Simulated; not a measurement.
# IrMn3N, r2SCAN: a self-consistent calculation at fixed positions

Program: an electronic-structure code (development build), plane waves with its own PAW datasets. The cell is a slab in vacuum. It was generated, and needn't be a real material.

## Input

Lengths are in Å, energies in eV and positions fractional. Keys for the starting density, mixing and convergence are left out.

```yaml
crystal:
  lattice:
    - [5.601335, 0.0, 0.0]
    - [0.070988, 3.908977, 0.0]
    - [0.0, 0.0, 18.34500962]
  atoms:
    - { symbol: Ir, position: [0.114611, 0.994988, 0.4637566], spin: 1.0 }
    - { symbol: Mn, position: [0.866359, 0.524559, 0.53665873], spin: 4.5 }
    - { symbol: Mn, position: [0.359321, 0.505786, 0.53273428], spin: 4.5 }
    - { symbol: Mn, position: [0.62932, 0.011349, 0.46679412], spin: 4.5 }
    - { symbol: "N", position: [0.630913, 0.481552, 0.46334127] }
kpoints:
  mp_grid: { grid: [3, 5, 1], shift: [0.0, 0.0, 0.0] }
magnetization:
  spin_polarized: true
scf:
  occupations: { method: fermi_dirac }
hamiltonian:
  pseudopotentials: { kind: paw }
  xc: r2scan
efield:
  axis: 3
  dipole_correction: true
basis:
  ecutwfc: 500
```

## Result

- Free energy: -24042.1620 eV per cell, -4808.4324 eV per atom (its zero depends on the PAW datasets)
- Energy extrapolated to zero smearing: -24042.1342 eV per cell
- Valence electrons: 67
- k-points at the start of the run: 8
- Spin: collinear
- Total spin moment of the cell: about 5.5 μB

Electrons near each atom are the smooth valence density's integral over a sphere (radii in Å: Ir 1.40, Mn 1.40, N 1.02). The spheres may overlap, only waves up to 11 Å⁻¹ are summed, and the values aren't ionic charges. The spin moments are the program's own, from other spheres that don't overlap.

| Atom | Electrons | Spin moment, μB |
|---|---|---|
| Ir 1 | 15.78 | 0.54 |
| Mn 2 | 14.38 | 3.35 |
| Mn 3 | 14.24 | 3.50 |
| Mn 4 | 14.64 | -3.13 |
| N 5 | 5.01 | 0.00 |

Long-wave Fourier components of the smooth valence density, as its integral over the cell times exp(-iG·r), in electrons:

| h k l | d, Å | Re | Im |
|---|---|---|---|
| 0 0 1 | 18.345 | -64.6 | -1.61 |
| 0 0 2 | 9.172 | 57.6 | 2.95 |
| 0 0 3 | 6.115 | -47.5 | -3.83 |
| 1 0 0 | 5.600 | -0.73 | 2.89 |
| 1 0 1 | 5.356 | 1.31 | -2.34 |
| 1 0 -1 | 5.356 | 0.35 | -3.28 |
| 1 0 2 | 4.780 | -2.08 | 1.64 |
| 1 0 -2 | 4.780 | -0.11 | 3.53 |
| 0 0 4 | 4.586 | 35.6 | 4.10 |
| 1 0 3 | 4.130 | 2.95 | -0.78 |
| 1 0 -3 | 4.130 | -0.10 | -3.60 |
| 0 1 0 | 3.909 | -3.33 | 1.32 |
| 0 1 1 | 3.823 | 2.58 | -10.3 |
| 0 1 -1 | 3.823 | 3.94 | 7.75 |

This state isn't known to be the ground state.
